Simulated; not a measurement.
# Cr2Cl4, LDA with on-site exact exchange: a self-consistent calculation at fixed positions

Program: an electronic-structure code (development build), plane waves with its own PAW datasets. The cell is a known structure type with other elements put in, at an estimated volume. It was generated, and needn't be a real material.

## Input

Lengths are in Å, energies in eV and positions fractional. Keys for the starting density, mixing and convergence are left out.

```yaml
crystal:
  lattice:
    - [3.78789641, 0.0, 0.0]
    - [0.0, 3.32062316, 0.0]
    - [0.0, 0.0, 10.93618387]
  atoms:
    - { symbol: Cr, position: [0.0, 0.5, 0.0] }
    - { symbol: Cr, position: [0.5, 0.0, 0.5] }
    - { symbol: Cl, position: [0.173, 0.0, 0.132] }
    - { symbol: Cl, position: [0.327, 0.5, 0.632] }
    - { symbol: Cl, position: [0.673, 0.5, 0.368] }
    - { symbol: Cl, position: [0.827, 0.0, 0.868] }
kpoints:
  mp_grid: { grid: [5, 5, 2], shift: [0.0, 0.0, 0.0] }
magnetization:
  spin_polarized: true
scf:
  occupations: { method: fermi_dirac, width: 0.0424 }
hamiltonian:
  pseudopotentials: { kind: paw }
  xc: lda
  hubbard:
    projectors: all-electron-ortho-atomic
    sites: [{ species: Cr, l: d, exx: { coeff: 0.26 } }]
basis:
  ecutwfc: 420
```

## Result

- Free energy: -10819.2692 eV per cell, -1803.2115 eV per atom (its zero depends on the PAW datasets)
- Energy extrapolated to zero smearing: -10819.2692 eV per cell
- Valence electrons: 56
- k-points at the start of the run: 26 (the crystal's symmetry wasn't imposed)
- Spin: collinear
- Total spin moment of the cell: about 8.0 μB

Electrons near each atom are the smooth valence density's integral over a sphere (radii in Å: Cr 1.40, Cl 1.28). The spheres may overlap, only waves up to 11 Å⁻¹ are summed, and the values aren't ionic charges. The spin moments are the program's own, from other spheres that don't overlap.

| Atom | Electrons | Spin moment, μB |
|---|---|---|
| Cr 1 | 13.31 | 3.25 |
| Cr 2 | 13.31 | 3.25 |
| Cl 3 | 6.29 | 0.01 |
| Cl 4 | 6.29 | 0.01 |
| Cl 5 | 6.29 | 0.01 |
| Cl 6 | 6.29 | 0.01 |

Long-wave Fourier components of the smooth valence density, as its integral over the cell times exp(-iG·r), in electrons:

| h k l | d, Å | Re | Im |
|---|---|---|---|
| 0 0 2 | 5.468 | 22.0 | 0.00 |
| 1 0 1 | 3.579 | 26.1 | 0.00 |
| 1 0 -1 | 3.579 | 26.1 | 0.00 |
| 0 1 1 | 3.177 | -8.92 | 0.00 |
| 0 1 -1 | 3.177 | -8.92 | 0.00 |
| 1 0 2 | 3.114 | -12.9 | 0.00 |
| 1 0 -2 | 3.114 | 12.9 | 0.00 |
| 0 0 4 | 2.734 | 5.64 | 0.00 |
| 1 0 3 | 2.627 | 13.0 | 0.00 |
| 1 0 -3 | 2.627 | 13.0 | 0.00 |
| 1 1 0 | 2.497 | -11.7 | 0.00 |
| 1 -1 0 | 2.497 | -11.7 | 0.00 |
| 0 1 3 | 2.455 | -23.9 | 0.00 |
| 0 1 -3 | 2.455 | -23.9 | 0.00 |

This state isn't known to be the ground state.
